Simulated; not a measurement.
# GeAg2S4Ba, PBE: a self-consistent calculation at fixed positions

Program: an electronic-structure code (development build), plane waves with its own PAW datasets. The cell is disordered. It was generated, and needn't be a real material.

## Input

Lengths are in Å, energies in eV and positions fractional. Keys for the starting density, mixing and convergence are left out.

```yaml
crystal:
  lattice:
    - [5.857337, 0.197318, 0.56259]
    - [0.450056, 5.669574, 0.052891]
    - [0.922877, 0.838159, 6.067776]
  atoms:
    - { symbol: Ge, position: [0.377802, 0.996135, 0.977712] }
    - { symbol: Ag, position: [0.394513, 0.796886, 0.569299] }
    - { symbol: Ag, position: [0.606005, 0.278454, 0.56834] }
    - { symbol: S, position: [0.018877, 0.121444, 0.734986] }
    - { symbol: S, position: [0.651093, 0.515581, 0.922342] }
    - { symbol: S, position: [0.762219, 0.000201, 0.122032] }
    - { symbol: S, position: [0.870205, 0.788182, 0.59102] }
    - { symbol: Ba, position: [0.091243, 0.499445, 0.159989] }
kpoints:
  mp_grid: { grid: [3, 3, 3], shift: [0.5, 0.5, 0.5] }
magnetization:
  spin_polarized: false
scf:
  occupations: { method: fermi_dirac }
  lower_state_search: "off"
hamiltonian:
  pseudopotentials: { kind: paw }
  xc: pbe
basis:
  ecutwfc: 420
```

## Result

- Free energy: -29033.1621 eV per cell, -3629.1453 eV per atom (its zero depends on the PAW datasets)
- Energy extrapolated to zero smearing: -29033.0819 eV per cell
- Valence electrons: 86
- k-points at the start of the run: 14
- Spin: not polarised

Electrons near each atom are the smooth valence density's integral over a sphere (radii in Å: Ge 1.40, Ag 1.40, S 1.32, Ba 1.40). The spheres may overlap, only waves up to 11 Å⁻¹ are summed, and the values aren't ionic charges.

| Atom | Electrons |
|---|---|
| Ge 1 | 12.54 |
| Ag 2 | 17.86 |
| Ag 3 | 17.85 |
| S 4 | 5.07 |
| S 5 | 5.07 |
| S 6 | 5.08 |
| S 7 | 5.05 |
| Ba 8 | 7.33 |

Long-wave Fourier components of the smooth valence density, as the integral over the cell of the density times exp(-iG·r), in electrons:

| h k l | d, Å | Re | Im |
|---|---|---|---|
| 0 0 1 | 5.950 | -11.3 | 16.2 |
| 1 0 0 | 5.689 | -23.8 | -0.70 |
| 0 1 0 | 5.601 | 11.8 | 1.64 |
| 1 0 1 | 4.695 | 10.9 | -17.8 |
| 0 1 1 | 4.379 | 5.53 | 3.76 |
| 1 1 0 | 4.157 | 6.98 | -8.34 |
| 1 1 1 | 3.941 | -11.0 | 6.05 |
| 1 -1 0 | 3.844 | -22.2 | -7.95 |
| 0 1 -1 | 3.832 | 4.48 | -6.86 |
| 1 0 -1 | 3.703 | 11.9 | 4.53 |
| 1 -1 1 | 3.331 | 12.8 | -1.47 |
| 1 -1 -1 | 3.136 | -0.20 | 0.53 |
| 1 1 -1 | 3.045 | -26.5 | -13.4 |
| 0 0 2 | 2.975 | 24.1 | -22.9 |

This state isn't known to be the ground state.
